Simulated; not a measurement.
# Cl8Pa2, r2SCAN: a self-consistent calculation at fixed positions

Program: an electronic-structure code (development build), plane waves with its own PAW datasets. The cell is a known structure type with other elements put in, at an estimated volume, with no exact symmetry. It was generated, and needn't be a real material.

## Input

Lengths are in Å, energies in eV and positions fractional. Keys for the starting density, mixing and convergence are left out.

```yaml
crystal:
  lattice:
    - [-4.26644123, 4.26215125, 3.90811537]
    - [4.09174306, -4.21695221, 3.66425711]
    - [4.35027325, 4.30078322, -3.85799153]
  atoms:
    - { symbol: Cl, position: [0.346386, 0.814718, 0.543842] }
    - { symbol: Cl, position: [0.776375, 0.722458, 0.436014] }
    - { symbol: Cl, position: [0.790761, 0.835592, 0.98181] }
    - { symbol: Cl, position: [0.809381, 0.359755, 0.069004] }
    - { symbol: Cl, position: [0.641391, 0.19959, 0.456662] }
    - { symbol: Cl, position: [0.190404, 0.671364, 0.954805] }
    - { symbol: Cl, position: [0.27478, 0.199773, 0.077715] }
    - { symbol: Cl, position: [0.212498, 0.268098, 0.589774] }
    - { symbol: Pa, position: [0.096635, 0.850956, 0.245849] }
    - { symbol: Pa, position: [0.858396, 0.103766, 0.746799] }
kpoints:
  mp_grid: { grid: [3, 3, 3], shift: [0.5, 0.0, 0.0] }
magnetization:
  spin_polarized: false
scf:
  occupations: { method: fermi_dirac }
  lower_state_search: "off"
hamiltonian:
  pseudopotentials: { kind: paw }
  xc: r2scan
basis:
  ecutwfc: 500
```

## Result

- Free energy: -36003.6439 eV per cell, -3600.3644 eV per atom (its zero depends on the PAW datasets)
- Energy extrapolated to zero smearing: -36003.4051 eV per cell
- Valence electrons: 82
- k-points at the start of the run: 14
- Spin: not polarised

Electrons near each atom are the smooth valence density's integral over a sphere (radii in Å: Cl 1.28, Pa 1.40). The spheres may overlap, only waves up to 11 Å⁻¹ are summed, and the values aren't ionic charges.

| Atom | Electrons |
|---|---|
| Cl 1 | 6.32 |
| Cl 2 | 6.27 |
| Cl 3 | 6.40 |
| Cl 4 | 6.29 |
| Cl 5 | 6.26 |
| Cl 6 | 6.28 |
| Cl 7 | 6.23 |
| Cl 8 | 6.22 |
| Pa 9 | 9.73 |
| Pa 10 | 9.57 |

Long-wave Fourier components of the smooth valence density, as its integral over the cell times exp(-iG·r), in electrons:

| h k l | d, Å | Re | Im |
|---|---|---|---|
| 0 0 1 | 6.070 | 0.33 | -2.13 |
| 1 -1 0 | 5.949 | -0.19 | -3.13 |
| 1 0 -1 | 5.766 | 13.7 | 0.65 |
| 1 0 0 | 5.705 | 13.6 | 1.45 |
| 0 1 -1 | 5.634 | -12.8 | -1.23 |
| 0 1 0 | 5.507 | 13.3 | 1.54 |
| 1 -1 1 | 4.281 | -18.4 | -1.39 |
| 1 -1 -1 | 4.217 | 19.2 | -0.73 |
| 1 1 -1 | 3.783 | 1.47 | 1.64 |
| 1 0 -2 | 3.456 | 0.60 | 1.14 |
| 0 1 -2 | 3.444 | 4.27 | 2.35 |
| 2 -1 0 | 3.430 | -0.47 | 0.46 |
| 2 -1 -1 | 3.426 | -2.04 | -0.19 |
| 1 0 1 | 3.417 | 4.77 | -0.89 |

This state isn't known to be the ground state.
